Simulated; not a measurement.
# S2Au4, r2SCAN: a self-consistent calculation at fixed positions

Program: an electronic-structure code (development build), plane waves with its own PAW datasets. The cell is strained, with displaced atoms. It was generated, and needn't be a real material. It carries a charge of -2 e.

## Input

Lengths are in Å, energies in eV and positions fractional. Keys for the starting density, mixing and convergence are left out.

```yaml
crystal:
  lattice:
    - [5.134508, -0.006322, 0.180926]
    - [-0.006322, 5.093721, -0.122106]
    - [0.180926, -0.122106, 5.181408]
  atoms:
    - { symbol: S, position: [0.010472, 0.998595, 0.005208] }
    - { symbol: S, position: [0.493485, 0.499617, 0.499254] }
    - { symbol: Au, position: [0.245496, 0.259441, 0.248149] }
    - { symbol: Au, position: [0.250822, 0.745053, 0.746861] }
    - { symbol: Au, position: [0.746833, 0.735317, 0.250033] }
    - { symbol: Au, position: [0.740607, 0.247617, 0.747887] }
kpoints:
  mp_grid: { grid: [4, 4, 4], shift: [0.5, 0.5, 0.0] }
magnetization:
  spin_polarized: false
scf:
  occupations: { method: fermi_dirac }
  lower_state_search: "off"
hamiltonian:
  pseudopotentials: { kind: paw }
  xc: r2scan
total_charge: -2
basis:
  ecutwfc: 500
```

## Result

- Free energy: -54439.4301 eV per cell, -9073.2384 eV per atom (its zero depends on the PAW datasets)
- Energy extrapolated to zero smearing: -54439.3844 eV per cell
- Valence electrons: 90
- k-points at the start of the run: 32
- Spin: not polarised

Electrons near each atom are the smooth valence density's integral over a sphere (radii in Å: S 1.32, Au 1.40). The spheres may overlap, only waves up to 11 Å⁻¹ are summed, and the values aren't ionic charges.

| Atom | Electrons |
|---|---|
| S 1 | 6.15 |
| S 2 | 6.38 |
| Au 3 | 18.27 |
| Au 4 | 18.45 |
| Au 5 | 18.25 |
| Au 6 | 18.08 |

Long-wave Fourier components of the smooth valence density, as the integral over the cell of the density times exp(-iG·r), in electrons:

| h k l | d, Å | Re | Im |
|---|---|---|---|
| 0 0 1 | 5.167 | -0.34 | -0.16 |
| 1 0 0 | 5.125 | -0.89 | -0.46 |
| 0 1 0 | 5.089 | -2.66 | -0.05 |
| 1 0 1 | 3.773 | 6.87 | -1.27 |
| 0 1 -1 | 3.715 | 6.76 | -1.98 |
| 1 1 0 | 3.611 | 6.63 | 0.20 |
| 1 -1 0 | 3.611 | 6.45 | -0.02 |
| 0 1 1 | 3.543 | 6.45 | 1.50 |
| 1 0 -1 | 3.518 | 6.42 | 0.90 |
| 1 -1 1 | 3.083 | 0.80 | -48.4 |
| 1 1 1 | 2.982 | -2.64 | 46.3 |
| 1 1 -1 | 2.938 | 1.59 | -46.2 |
| 1 -1 -1 | 2.851 | 0.24 | 44.6 |
| 0 0 2 | 2.584 | -36.5 | -1.00 |

This state isn't known to be the ground state.
